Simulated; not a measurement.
# Ti2O2Si2, HSE06: a self-consistent calculation at fixed positions

Program: an electronic-structure code (development build), plane waves with its own PAW datasets. The cell is a known structure type with other elements put in, at an estimated volume. It was generated, and needn't be a real material.

## Input

Lengths are in Å, energies in eV and positions fractional. Keys for the starting density, mixing and convergence are left out.

```yaml
crystal:
  lattice:
    - [3.39741238, 0.0, 0.0]
    - [0.0, 3.39741238, 0.0]
    - [0.0, 0.0, 7.65382889]
  atoms:
    - { symbol: Ti, position: [0.0, 0.5, 0.27], spin: 1.0 }
    - { symbol: Ti, position: [0.5, 0.0, 0.73], spin: 1.0 }
    - { symbol: O, position: [0.0, 0.5, 0.625], spin: 0.0 }
    - { symbol: O, position: [0.5, 0.0, 0.375], spin: 0.0 }
    - { symbol: Si, position: [0.0, 0.0, 0.0], spin: 0.0 }
    - { symbol: Si, position: [0.5, 0.5, 0.0], spin: 0.0 }
kpoints:
  mp_grid: { grid: [3, 3, 1], shift: [0, 0, 0] }
magnetization:
  spin_polarized: true
scf:
  occupations: { method: gaussian, width: 0.021 }
hamiltonian:
  pseudopotentials: { kind: paw }
  xc: hse06
basis:
  ecutwfc: 420
```

## Result

The hybrid ran on the mesh above. Its free energy and density were then corrected to a 5×5×3 mesh, by adding the change that a PBE run showed between the two meshes.

- Free energy: -7405.3950 eV per cell, -1234.2325 eV per atom (its zero depends on the PAW datasets)
- Valence electrons: 44
- k-points at the start of the run: 3
- Spin: collinear, with every site's spin moment under 0.01 μB

Electrons near each atom are the smooth valence density's integral over a sphere (radii in Å: Ti 1.40, O 0.95, Si 1.40). The spheres may overlap, only waves up to 11 Å⁻¹ are summed, and the values aren't ionic charges.

| Atom | Electrons |
|---|---|
| Ti 1 | 10.44 |
| Ti 2 | 10.44 |
| O 3 | 5.47 |
| O 4 | 5.47 |
| Si 5 | 3.80 |
| Si 6 | 3.80 |

Long-wave Fourier components of the smooth valence density, as its integral over the cell times exp(-iG·r), in electrons:

| h k l | d, Å | Re | Im |
|---|---|---|---|
| 0 0 1 | 7.654 | -4.29 | 0.00 |
| 0 0 2 | 3.827 | -12.6 | 0.00 |
| 0 1 1 | 3.105 | 0.00 | 8.04 |
| 0 1 -1 | 3.105 | 0.00 | -8.04 |
| 1 0 1 | 3.105 | 0.00 | -8.04 |
| 1 0 -1 | 3.105 | 0.00 | 8.04 |
| 0 0 3 | 2.551 | 10.8 | 0.00 |
| 0 1 2 | 2.541 | 0.00 | 5.03 |
| 0 1 -2 | 2.541 | 0.00 | -5.03 |
| 1 0 2 | 2.541 | 0.00 | -5.03 |
| 1 0 -2 | 2.541 | 0.00 | 5.03 |
| 1 1 0 | 2.402 | -18.2 | 0.00 |
| 1 -1 0 | 2.402 | -18.2 | 0.00 |
| 1 1 1 | 2.292 | 6.95 | 0.00 |

This state isn't known to be the ground state. A hybrid can settle in a wrong state on a partly filled d or f shell, so these values are doubtful.
